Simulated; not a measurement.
# Hg2Pr2Cs2Se6, PBE: a self-consistent calculation at fixed positions

Program: an electronic-structure code (development build), plane waves with its own PAW datasets. The cell is strained, with displaced atoms. It was generated, and needn't be a real material.

## Input

Lengths are in Å, energies in eV and positions fractional. Keys for the starting density, mixing and convergence are left out.

```yaml
crystal:
  lattice:
    - [4.435467, -0.011161, -0.037892]
    - [2.237979, -8.015694, -0.16107]
    - [0.098204, -0.203052, -11.239684]
  atoms:
    - { symbol: Hg, position: [0.466374, 0.077886, 0.756469] }
    - { symbol: Hg, position: [0.533315, 0.91969, 0.250938] }
    - { symbol: Pr, position: [0.014435, 0.999074, 0.998077] }
    - { symbol: Pr, position: [0.998568, 0.009163, 0.506231] }
    - { symbol: Cs, position: [0.751451, 0.514091, 0.748107] }
    - { symbol: Cs, position: [0.249031, 0.490842, 0.248301] }
    - { symbol: Se, position: [0.377353, 0.250817, 0.954888] }
    - { symbol: Se, position: [0.634063, 0.741168, 0.453465] }
    - { symbol: Se, position: [0.630474, 0.747675, 0.046429] }
    - { symbol: Se, position: [0.379472, 0.239713, 0.547028] }
    - { symbol: Se, position: [0.05488, 0.873601, 0.743586] }
    - { symbol: Se, position: [0.939299, 0.125664, 0.253471] }
kpoints:
  mp_grid: { grid: [4, 3, 2], shift: [0.0, 0.0, 0.0] }
magnetization:
  spin_polarized: false
scf:
  occupations: { method: fermi_dirac }
  lower_state_search: "off"
hamiltonian:
  pseudopotentials: { kind: paw }
  xc: pbe
basis:
  ecutwfc: 420
```

## Result

- Free energy: -85665.5271 eV per cell, -7138.7939 eV per atom (its zero depends on the PAW datasets)
- Energy extrapolated to zero smearing: -85664.9934 eV per cell
- Valence electrons: 180
- k-points at the start of the run: 14
- Spin: not polarised

Electrons near each atom are the smooth valence density's integral over a sphere (radii in Å: Hg 1.40, Pr 1.40, Cs 1.40, Se 1.40). The spheres may overlap, only waves up to 11 Å⁻¹ are summed, and the values aren't ionic charges.

| Atom | Electrons |
|---|---|
| Hg 1 | 18.61 |
| Hg 2 | 18.58 |
| Pr 3 | 10.35 |
| Pr 4 | 10.37 |
| Cs 5 | 6.69 |
| Cs 6 | 6.70 |
| Se 7 | 14.99 |
| Se 8 | 14.97 |
| Se 9 | 14.98 |
| Se 10 | 15.05 |
| Se 11 | 15.06 |
| Se 12 | 15.03 |

Long-wave Fourier components of the smooth valence density, as its integral over the cell times exp(-iG·r), in electrons:

| h k l | d, Å | Re | Im |
|---|---|---|---|
| 0 0 1 | 11.233 | -0.26 | 0.49 |
| 0 1 0 | 8.006 | 61.1 | 0.00 |
| 0 1 1 | 6.633 | 11.6 | 1.17 |
| 0 1 -1 | 6.412 | -12.5 | -1.19 |
| 0 0 2 | 5.617 | -8.03 | 0.00 |
| 0 1 2 | 4.677 | -17.7 | -1.01 |
| 0 1 -2 | 4.523 | -20.6 | -0.80 |
| 1 1 0 | 4.279 | -28.1 | -0.83 |
| 1 0 0 | 4.269 | -26.2 | 0.98 |
| 1 1 1 | 4.034 | -21.0 | 0.58 |
| 0 2 0 | 4.003 | -10.1 | -4.15 |
| 1 0 1 | 4.000 | 15.1 | -1.00 |
| 1 0 -1 | 3.981 | -17.9 | -1.55 |
| 1 1 -1 | 3.965 | 19.1 | 0.56 |

This state isn't known to be the ground state.
